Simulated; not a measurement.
# HfRb2F6, r2SCAN: a self-consistent calculation at fixed positions

Program: an electronic-structure code (development build), plane waves with its own PAW datasets. The cell is a known structure type with other elements put in, at an estimated volume, with no exact symmetry. It was generated, and needn't be a real material.

## Input

Lengths are in Å, energies in eV and positions fractional. Keys for the starting density, mixing and convergence are left out.

```yaml
crystal:
  lattice:
    - [3.37647234, 5.67234497, -0.00842652]
    - [-3.23761021, 5.59217328, -0.09110912]
    - [0.06469635, -0.04496615, 5.0656383]
  atoms:
    - { symbol: Hf, position: [0.993976, 0.002661, 0.008511] }
    - { symbol: Rb, position: [0.332392, 0.332133, 0.692911] }
    - { symbol: Rb, position: [0.666595, 0.670763, 0.298547] }
    - { symbol: F, position: [0.161646, 0.673076, 0.194515] }
    - { symbol: F, position: [0.163979, 0.153869, 0.203428] }
    - { symbol: F, position: [0.678182, 0.14948, 0.193645] }
    - { symbol: F, position: [0.840105, 0.319853, 0.807479] }
    - { symbol: F, position: [0.319106, 0.841079, 0.805039] }
    - { symbol: F, position: [0.830329, 0.845729, 0.80024] }
kpoints:
  mp_grid: { grid: [3, 3, 4], shift: [0.5, 0.0, 0.5] }
magnetization:
  spin_polarized: false
scf:
  occupations: { method: fermi_dirac }
  lower_state_search: "off"
hamiltonian:
  pseudopotentials: { kind: paw }
  xc: r2scan
basis:
  ecutwfc: 500
```

## Result

- Free energy: -27162.4536 eV per cell, -3018.0504 eV per atom (its zero depends on the PAW datasets)
- Energy extrapolated to zero smearing: -27162.4536 eV per cell
- Valence electrons: 86
- k-points at the start of the run: 18
- Spin: not polarised

Electrons near each atom are the smooth valence density's integral over a sphere (radii in Å: Hf 1.40, Rb 1.40, F 0.96). The spheres may overlap, only waves up to 11 Å⁻¹ are summed, and the values aren't ionic charges.

| Atom | Electrons |
|---|---|
| Hf 1 | 24.03 |
| Rb 2 | 7.43 |
| Rb 3 | 7.43 |
| F 4 | 6.72 |
| F 5 | 6.74 |
| F 6 | 6.74 |
| F 7 | 6.72 |
| F 8 | 6.72 |
| F 9 | 6.73 |

Long-wave Fourier components of the smooth valence density, as its integral over the cell times exp(-iG·r), in electrons:

| h k l | d, Å | Re | Im |
|---|---|---|---|
| 1 0 0 | 5.764 | 23.5 | 0.83 |
| 0 1 0 | 5.640 | 24.8 | -0.17 |
| 1 1 0 | 5.630 | 23.1 | 0.77 |
| 0 0 1 | 5.064 | 30.5 | -1.29 |
| 1 0 1 | 3.829 | 22.9 | 0.15 |
| 0 1 -1 | 3.827 | 23.8 | 1.07 |
| 1 1 -1 | 3.800 | 23.4 | 0.93 |
| 1 0 -1 | 3.780 | 24.2 | 2.26 |
| 1 1 1 | 3.732 | 24.5 | -0.22 |
| 0 1 1 | 3.711 | 23.4 | -1.18 |
| 1 -1 0 | 3.305 | 16.0 | 1.87 |
| 2 1 0 | 3.299 | 15.9 | 0.20 |
| 1 2 0 | 3.230 | 15.7 | 0.04 |
| 2 0 0 | 2.882 | -4.31 | 0.99 |

This state isn't known to be the ground state.
